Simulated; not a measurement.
# TeSb2O6, HSE06: a self-consistent calculation at fixed positions

Program: an electronic-structure code (development build), plane waves with its own PAW datasets. The cell is a known structure type with other elements put in, at an estimated volume. It was generated, and needn't be a real material.

## Input

Lengths are in Å, energies in eV and positions fractional. Keys for the starting density, mixing and convergence are left out.

```yaml
crystal:
  lattice:
    - [5.572054, 0.0, 0.0]
    - [-2.786022, 4.825538, 0.0]
    - [0.0, 0.0, 4.990147]
  atoms:
    - { symbol: Te, position: [0.0, 0.0, 0.0] }
    - { symbol: Sb, position: [0.33333, 0.66667, 0.5] }
    - { symbol: Sb, position: [0.66667, 0.33333, 0.5] }
    - { symbol: O, position: [0.3565, 0.0, 0.2677] }
    - { symbol: O, position: [0.0, 0.3565, 0.2677] }
    - { symbol: O, position: [0.6435, 0.6435, 0.2677] }
    - { symbol: O, position: [0.0, 0.6435, 0.7323] }
    - { symbol: O, position: [0.6435, 0.0, 0.7323] }
    - { symbol: O, position: [0.3565, 0.3565, 0.7323] }
kpoints:
  mp_grid: { grid: [2, 2, 2], shift: [0, 0, 0] }
magnetization:
  spin_polarized: false
scf:
  occupations: { method: fermi_dirac, width: 0.0187 }
hamiltonian:
  pseudopotentials: { kind: paw }
  xc: hse06
basis:
  ecutwfc: 420
```

## Result

The hybrid ran on the mesh above. Its free energy and density were then corrected to a 4×4×4 mesh, by adding the change that a PBE run showed between the two meshes.

- Free energy: -23356.5566 eV per cell, -2595.1730 eV per atom (its zero depends on the PAW datasets)
- Valence electrons: 82
- k-points at the start of the run: 4
- Spin: not polarised

Electrons near each atom are the smooth valence density's integral over a sphere (radii in Å: Te 1.40, Sb 1.40, O 0.95). The spheres may overlap, only waves up to 11 Å⁻¹ are summed, and the values aren't ionic charges.

| Atom | Electrons |
|---|---|
| Te 1 | 13.56 |
| Sb 2 | 13.17 |
| Sb 3 | 13.17 |
| O 4 | 5.63 |
| O 5 | 5.63 |
| O 6 | 5.63 |
| O 7 | 5.63 |
| O 8 | 5.63 |
| O 9 | 5.63 |

Long-wave Fourier components of the smooth valence density, as its integral over the cell times exp(-iG·r), in electrons:

| h k l | d, Å | Re | Im |
|---|---|---|---|
| 0 0 1 | 4.990 | -14.5 | 0.00 |
| 0 1 0 | 4.825 | -1.85 | 0.00 |
| 1 0 0 | 4.825 | -1.85 | 0.00 |
| 1 -1 0 | 4.825 | -1.85 | 0.00 |
| 0 1 1 | 3.469 | 20.1 | 0.00 |
| 0 1 -1 | 3.469 | 20.1 | 0.00 |
| 1 0 1 | 3.469 | 20.1 | 0.00 |
| 1 0 -1 | 3.469 | 20.1 | 0.00 |
| 1 -1 1 | 3.469 | 20.1 | 0.00 |
| 1 -1 -1 | 3.469 | 20.1 | 0.00 |
| 1 1 0 | 2.786 | 12.5 | 0.00 |
| 1 -2 0 | 2.786 | 12.5 | 0.00 |
| 2 -1 0 | 2.786 | 12.5 | 0.00 |
| 0 0 2 | 2.495 | 0.36 | 0.00 |

This state isn't known to be the ground state.
